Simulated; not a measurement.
# Cl4, PBE: a self-consistent calculation at fixed positions

Program: an electronic-structure code (development build), plane waves with its own PAW datasets. The cell is strained, with displaced atoms. It was generated, and needn't be a real material.

## Input

Lengths are in Å, energies in eV and positions fractional. Keys for the starting density, mixing and convergence are left out.

```yaml
crystal:
  lattice:
    - [3.042226, 2.251552, 0.034264]
    - [3.071966, -2.293087, 0.057038]
    - [-0.119983, 0.0418, -8.236566]
  atoms:
    - { symbol: Cl, position: [0.227755, 0.845436, 0.897232] }
    - { symbol: Cl, position: [0.397936, 0.607851, 0.360972] }
    - { symbol: Cl, position: [0.90285, 0.074706, 0.087087] }
    - { symbol: Cl, position: [0.631229, 0.324438, 0.621841] }
kpoints:
  mp_grid: { grid: [5, 5, 3], shift: [0.0, 0.0, 0.0] }
magnetization:
  spin_polarized: false
scf:
  occupations: { method: fermi_dirac }
  lower_state_search: "off"
hamiltonian:
  pseudopotentials: { kind: paw }
  xc: pbe
basis:
  ecutwfc: 420
```

## Result

- Free energy: -4316.9966 eV per cell, -1079.2492 eV per atom (its zero depends on the PAW datasets)
- Energy extrapolated to zero smearing: -4316.9845 eV per cell
- Valence electrons: 28
- k-points at the start of the run: 38
- Spin: not polarised

Electrons near each atom are the smooth valence density's integral over a sphere (radii in Å: Cl 1.28). The spheres may overlap, only waves up to 11 Å⁻¹ are summed, and the values aren't ionic charges.

| Atom | Electrons |
|---|---|
| Cl 1 | 6.16 |
| Cl 2 | 5.90 |
| Cl 3 | 6.16 |
| Cl 4 | 5.91 |

Long-wave Fourier components of the smooth valence density, as its integral over the cell times exp(-iG·r), in electrons:

| h k l | d, Å | Re | Im |
|---|---|---|---|
| 0 0 1 | 8.234 | 1.74 | 0.05 |
| 0 0 2 | 4.117 | 2.88 | 0.28 |
| 0 1 0 | 3.670 | 0.93 | 0.46 |
| 1 0 0 | 3.624 | -2.13 | -1.22 |
| 0 1 -1 | 3.384 | 6.48 | 1.38 |
| 1 0 -1 | 3.329 | 7.18 | -0.95 |
| 0 1 1 | 3.321 | 9.20 | 2.59 |
| 1 0 1 | 3.305 | 6.64 | -2.44 |
| 1 1 0 | 3.056 | 13.0 | -0.22 |
| 1 1 -1 | 2.893 | 0.38 | -1.07 |
| 1 1 1 | 2.838 | 1.05 | -1.47 |
| 0 1 -2 | 2.775 | 10.4 | 1.34 |
| 0 0 3 | 2.744 | 3.48 | 0.59 |
| 1 0 -2 | 2.733 | -6.76 | 2.52 |

This state isn't known to be the ground state.
